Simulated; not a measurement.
# Cl4Be2Mg2Cd6, r2SCAN: a self-consistent calculation at fixed positions

Program: an electronic-structure code (development build), plane waves with its own PAW datasets. The cell is a stack of two films. It was generated, and needn't be a real material.

## Input

Lengths are in Å, energies in eV and positions fractional. Keys for the starting density, mixing and convergence are left out.

```yaml
crystal:
  lattice:
    - [5.12063, 0.015337, 0.016521]
    - [-0.017015, -5.585978, -0.045386]
    - [0.035829, 0.088717, 11.175097]
  atoms:
    - { symbol: Cl, position: [0.390935, 0.987507, 0.302744] }
    - { symbol: Cl, position: [0.937949, 2.0e-06, 0.111014] }
    - { symbol: Cl, position: [0.371524, 0.508613, 0.108559] }
    - { symbol: Cl, position: [0.996267, 0.517397, 0.278949] }
    - { symbol: Be, position: [0.181349, 0.231538, 0.218379] }
    - { symbol: Be, position: [0.153861, 0.748683, 0.209191] }
    - { symbol: Mg, position: [0.442348, 0.149532, 0.887999] }
    - { symbol: Mg, position: [0.002653, 0.101111, 0.542701] }
    - { symbol: Cd, position: [0.442517, 0.398155, 0.631988] }
    - { symbol: Cd, position: [0.93643, 0.354479, 0.789944] }
    - { symbol: Cd, position: [0.444005, 0.612804, 0.892647] }
    - { symbol: Cd, position: [0.926867, 0.868415, 0.78765] }
    - { symbol: Cd, position: [0.430547, 0.922118, 0.633658] }
    - { symbol: Cd, position: [0.942317, 0.664319, 0.54908] }
kpoints:
  mp_grid: { grid: [4, 3, 2], shift: [0.5, 0.5, 0.0] }
magnetization:
  spin_polarized: false
scf:
  occupations: { method: cold, width: 0.0554 }
  lower_state_search: "off"
hamiltonian:
  pseudopotentials: { kind: paw }
  xc: r2scan
basis:
  ecutwfc: 500
```

## Result

- Free energy: -57987.2751 eV per cell, -4141.9482 eV per atom (its zero depends on the PAW datasets)
- Energy extrapolated to zero smearing: -57987.2737 eV per cell
- Valence electrons: 172
- k-points at the start of the run: 12
- Spin: not polarised

Electrons near each atom are the smooth valence density's integral over a sphere (radii in Å: Cl 1.28, Be 1.31, Mg 1.40, Cd 1.40). The spheres may overlap, only waves up to 11 Å⁻¹ are summed, and the values aren't ionic charges.

| Atom | Electrons |
|---|---|
| Cl 1 | 6.31 |
| Cl 2 | 6.27 |
| Cl 3 | 6.36 |
| Cl 4 | 6.51 |
| Be 5 | 2.34 |
| Be 6 | 3.03 |
| Mg 7 | 8.91 |
| Mg 8 | 9.02 |
| Cd 9 | 18.79 |
| Cd 10 | 18.80 |
| Cd 11 | 18.82 |
| Cd 12 | 18.80 |
| Cd 13 | 18.85 |
| Cd 14 | 18.83 |

Long-wave Fourier components of the smooth valence density, as its integral over the cell times exp(-iG·r), in electrons:

| h k l | d, Å | Re | Im |
|---|---|---|---|
| 0 0 1 | 11.174 | -14.2 | 68.3 |
| 0 0 2 | 5.587 | -17.2 | -14.2 |
| 0 1 0 | 5.585 | -7.42 | 12.6 |
| 1 0 0 | 5.120 | 3.81 | -9.25 |
| 0 1 -1 | 5.028 | -4.18 | -1.09 |
| 0 1 1 | 4.964 | -7.96 | -7.90 |
| 1 0 1 | 4.666 | -17.5 | -5.27 |
| 1 0 -1 | 4.644 | -5.46 | 3.42 |
| 0 1 -2 | 3.982 | -4.34 | 13.8 |
| 0 1 2 | 3.919 | -3.62 | 2.70 |
| 1 0 2 | 3.787 | -17.1 | 1.29 |
| 1 -1 0 | 3.786 | 8.51 | -4.35 |
| 1 1 0 | 3.763 | 1.25 | 6.41 |
| 1 0 -2 | 3.763 | -2.55 | -9.96 |

This state isn't known to be the ground state.
